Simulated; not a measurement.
# Sn8O16, r2SCAN +U: a self-consistent calculation at fixed positions

Program: an electronic-structure code (development build), plane waves with its own PAW datasets. The cell is a crystal's, with a point defect. It was generated, and needn't be a real material.

## Input

Lengths are in Å, energies in eV and positions fractional. Keys for the starting density, mixing and convergence are left out.

```yaml
crystal:
  lattice:
    - [4.74253135, 4.74253135, 0.0]
    - [-4.74253135, 4.74253135, 0.0]
    - [0.0, 0.0, 6.26014138]
  atoms:
    - { symbol: Sn, position: [0.0, 0.006645987, 0.008477024] }
    - { symbol: Sn, position: [0.0, 0.006645987, 0.491522976] }
    - { symbol: Sn, position: [0.5, 0.5, 0.0] }
    - { symbol: Sn, position: [0.5, 0.5, 0.5] }
    - { symbol: Sn, position: [0.5, 0.0, 0.25] }
    - { symbol: Sn, position: [0.5, 0.0, 0.75] }
    - { symbol: Sn, position: [0.0, 0.5, 0.25] }
    - { symbol: Sn, position: [0.0, 0.489666873, 0.75] }
    - { symbol: O, position: [0.304, 0.0, 0.0] }
    - { symbol: O, position: [0.304, 0.0, 0.5] }
    - { symbol: O, position: [0.804, 0.5, 0.0] }
    - { symbol: O, position: [0.804, 0.5, 0.5] }
    - { symbol: O, position: [0.696, 0.0, 0.0] }
    - { symbol: O, position: [0.696, 0.0, 0.5] }
    - { symbol: O, position: [0.196, 0.5, 0.0] }
    - { symbol: O, position: [0.196, 0.5, 0.5] }
    - { symbol: O, position: [0.5, 0.696, 0.25] }
    - { symbol: O, position: [0.5, 0.696, 0.75] }
    - { symbol: O, position: [0.0, 0.196, 0.25] }
    - { symbol: O, position: [0.0, 0.196, 0.75] }
    - { symbol: O, position: [0.5, 0.304, 0.25] }
    - { symbol: O, position: [0.5, 0.304, 0.75] }
    - { symbol: O, position: [0.0, 0.804, 0.25] }
    - { symbol: O, position: [0.0, 0.804, 0.75], spin: 1.0 }
kpoints:
  mp_grid: { grid: [3, 3, 3], shift: [0.5, 0.5, 0.5] }
magnetization:
  spin_polarized: true
scf:
  occupations: { method: fermi_dirac }
hamiltonian:
  pseudopotentials: { kind: paw }
  xc: r2scan
  hubbard:
    projectors: all-electron-ortho-atomic
    sites: [{ species: O, l: p, u_eff: 7.77 }]
basis:
  ecutwfc: 500
total_charge: 1
```

## Result

- Free energy: -57376.6901 eV per cell, -2390.6954 eV per atom (its zero depends on the PAW datasets)
- Energy extrapolated to zero smearing: -57376.6901 eV per cell
- Valence electrons: 207
- k-points at the start of the run: 8
- Spin: collinear

Electrons near each atom are the smooth valence density's integral over a sphere (radii in Å: Sn 1.40, O 0.95). The spheres may overlap, only waves up to 11 Å⁻¹ are summed, and the values aren't ionic charges. The spin moments are the program's own, from other spheres that don't overlap.

| Atom | Electrons | Spin moment, μB |
|---|---|---|
| Sn 1 | 12.63 | 0.00 |
| Sn 2 | 12.63 | 0.00 |
| Sn 3 | 12.61 | 0.00 |
| Sn 4 | 12.61 | 0.00 |
| Sn 5 | 12.60 | 0.00 |
| Sn 6 | 12.61 | 0.00 |
| Sn 7 | 12.60 | 0.00 |
| Sn 8 | 12.64 | 0.00 |
| O 9 | 5.92 | 0.01 |
| O 10 | 5.92 | 0.01 |
| O 11 | 5.92 | 0.00 |
| O 12 | 5.92 | 0.00 |
| O 13 | 5.92 | 0.01 |
| O 14 | 5.92 | 0.01 |
| O 15 | 5.92 | 0.00 |
| O 16 | 5.92 | 0.00 |
| O 17 | 5.92 | 0.00 |
| O 18 | 5.92 | 0.00 |
| O 19 | 5.97 | 0.00 |
| O 20 | 5.94 | 0.00 |
| O 21 | 5.92 | 0.00 |
| O 22 | 5.92 | 0.00 |
| O 23 | 5.92 | 0.00 |
| O 24 | 5.58 | 0.86 |

Long-wave Fourier components of the smooth valence density, as its integral over the cell times exp(-iG·r), in electrons:

| h k l | d, Å | Re | Im |
|---|---|---|---|
| 0 1 0 | 6.707 | -0.14 | -2.01 |
| 1 0 0 | 6.707 | -0.35 | 0.00 |
| 0 0 1 | 6.260 | 0.00 | -1.54 |
| 1 1 0 | 4.742 | -0.10 | -1.83 |
| 1 -1 0 | 4.742 | -0.10 | 1.83 |
| 0 1 1 | 4.576 | 1.00 | -1.20 |
| 0 1 -1 | 4.576 | -1.00 | 1.20 |
| 1 0 1 | 4.576 | 0.00 | -1.43 |
| 1 0 -1 | 4.576 | 0.00 | 1.43 |
| 1 1 1 | 3.780 | 0.88 | -1.09 |
| 1 1 -1 | 3.780 | -0.88 | 1.09 |
| 1 -1 1 | 3.780 | -0.88 | -1.09 |
| 1 -1 -1 | 3.780 | 0.88 | 1.09 |
| 0 2 0 | 3.353 | 77.8 | -0.58 |

This state isn't known to be the ground state.
